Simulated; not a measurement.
# Pb2Ti2O6, r2SCAN +U: a self-consistent calculation at fixed positions

Program: an electronic-structure code (development build), plane waves with its own PAW datasets. The cell matches entry 2107531 of the Crystallography Open Database, at 0.962 times its volume per atom.

## Input

Lengths are in Å, energies in eV and positions fractional. Keys for the starting density, mixing and convergence are left out.

```yaml
crystal:
  lattice:
    - [3.91373156, 0.0, 3.91373156]
    - [0.0, 3.91373156, 0.0]
    - [3.91373156, 0.0, -3.91373156]
  atoms:
    - { symbol: Pb, position: [0.0, 0.0, 0.0] }
    - { symbol: Pb, position: [0.5, 0.0, 0.5] }
    - { symbol: Ti, position: [0.0, 0.5, 0.5] }
    - { symbol: Ti, position: [0.5, 0.5, 0.0] }
    - { symbol: O, position: [0.25, 0.5, 0.75] }
    - { symbol: O, position: [0.75, 0.5, 0.25] }
    - { symbol: O, position: [0.0, 0.0, 0.5] }
    - { symbol: O, position: [0.5, 0.0, 0.0] }
    - { symbol: O, position: [0.25, 0.5, 0.25] }
    - { symbol: O, position: [0.75, 0.5, 0.75] }
kpoints:
  mp_grid: { grid: [3, 5, 3], shift: [0.5, 0.0, 0.5] }
magnetization:
  spin_polarized: false
scf:
  occupations: { method: fermi_dirac }
hamiltonian:
  pseudopotentials: { kind: paw }
  xc: r2scan
  hubbard:
    projectors: all-electron-ortho-atomic
    sites: [{ species: Ti, l: d, u_eff: 1.59 }]
basis:
  ecutwfc: 500
```

## Result

- Free energy: -32268.8154 eV per cell, -3226.8815 eV per atom (its zero depends on the PAW datasets)
- Energy extrapolated to zero smearing: -32268.8153 eV per cell
- Valence electrons: 88
- k-points at the start of the run: 9
- Spin: not polarised

Electrons near each atom are the smooth valence density's integral over a sphere (radii in Å: Pb 1.40, Ti 1.40, O 0.95). The spheres may overlap, only waves up to 11 Å⁻¹ are summed, and the values aren't ionic charges.

| Atom | Electrons |
|---|---|
| Pb 1 | 11.79 |
| Pb 2 | 11.79 |
| Ti 3 | 11.92 |
| Ti 4 | 11.92 |
| O 5 | 5.76 |
| O 6 | 5.76 |
| O 7 | 5.76 |
| O 8 | 5.76 |
| O 9 | 5.76 |
| O 10 | 5.76 |

Eigenvalues of the Hubbard occupation matrices (for one spin):

- Ti 3 3d: 0.17 0.17 0.17 0.29 0.29
- Ti 4 3d: 0.17 0.17 0.17 0.29 0.29

Long-wave Fourier components of the smooth valence density, as its integral over the cell times exp(-iG·r), in electrons:

| h k l | d, Å | Re | Im |
|---|---|---|---|
| 1 0 1 | 3.914 | -8.65 | 0.00 |
| 0 1 0 | 3.914 | -8.65 | 0.00 |
| 1 0 -1 | 3.914 | -8.65 | 0.00 |
| 1 1 1 | 2.767 | 18.4 | 0.00 |
| 1 -1 1 | 2.767 | 18.4 | 0.00 |
| 2 0 0 | 2.767 | 18.4 | 0.00 |
| 0 0 2 | 2.767 | 18.4 | 0.00 |
| 1 1 -1 | 2.767 | 18.4 | 0.00 |
| 1 -1 -1 | 2.767 | 18.4 | 0.00 |
| 2 1 0 | 2.260 | 21.0 | 0.00 |
| 2 -1 0 | 2.260 | 21.0 | 0.00 |
| 0 1 2 | 2.260 | 21.0 | 0.00 |
| 0 1 -2 | 2.260 | 21.0 | 0.00 |
| 2 0 2 | 1.957 | 35.3 | 0.00 |

This state isn't known to be the ground state.
